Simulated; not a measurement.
# PtNb, PBE: a self-consistent calculation at fixed positions

Program: an electronic-structure code (development build), plane waves with its own PAW datasets. The cell is a known structure type with other elements put in, at an estimated volume. It was generated, and needn't be a real material.

## Input

Lengths are in Å, energies in eV and positions fractional. Keys for the starting density, mixing and convergence are left out.

```yaml
crystal:
  lattice:
    - [3.104413, 0.0, 0.0]
    - [0.0, 3.104413, 0.0]
    - [0.0, 0.0, 3.446072]
  atoms:
    - { symbol: Pt, position: [0.0, 0.0, 0.0] }
    - { symbol: Nb, position: [0.5, 0.5, 0.5] }
kpoints:
  mp_grid: { grid: [6, 6, 5], shift: [0.0, 0.0, 0.0] }
magnetization:
  spin_polarized: false
scf:
  occupations: { method: fermi_dirac, width: 0.0265 }
  lower_state_search: "off"
hamiltonian:
  pseudopotentials: { kind: paw }
  xc: pbe
basis:
  ecutwfc: 420
```

## Result

- Free energy: -17076.0268 eV per cell, -8538.0134 eV per atom (its zero depends on the PAW datasets)
- Energy extrapolated to zero smearing: -17076.0252 eV per cell
- Valence electrons: 31
- k-points at the start of the run: 30
- Spin: not polarised

Electrons near each atom are the smooth valence density's integral over a sphere (radii in Å: Pt 1.40, Nb 1.40). The spheres may overlap, only waves up to 11 Å⁻¹ are summed, and the values aren't ionic charges.

| Atom | Electrons |
|---|---|
| Pt 1 | 17.18 |
| Nb 2 | 11.36 |

Long-wave Fourier components of the smooth valence density, as the integral over the cell of the density times exp(-iG·r), in electrons:

| h k l | d, Å | Re | Im |
|---|---|---|---|
| 0 0 1 | 3.446 | 4.37 | 0.00 |
| 0 1 0 | 3.104 | 4.22 | 0.00 |
| 1 0 0 | 3.104 | 4.22 | 0.00 |
| 0 1 1 | 2.307 | 12.7 | 0.00 |
| 0 1 -1 | 2.307 | 12.7 | 0.00 |
| 1 0 1 | 2.307 | 12.7 | 0.00 |
| 1 0 -1 | 2.307 | 12.7 | 0.00 |
| 1 1 0 | 2.195 | 11.7 | 0.00 |
| 1 -1 0 | 2.195 | 11.7 | 0.00 |
| 1 1 1 | 1.851 | 2.29 | 0.00 |
| 1 1 -1 | 1.851 | 2.29 | 0.00 |
| 1 -1 1 | 1.851 | 2.29 | 0.00 |
| 1 -1 -1 | 1.851 | 2.29 | 0.00 |
| 0 0 2 | 1.723 | 7.45 | 0.00 |

This state isn't known to be the ground state.
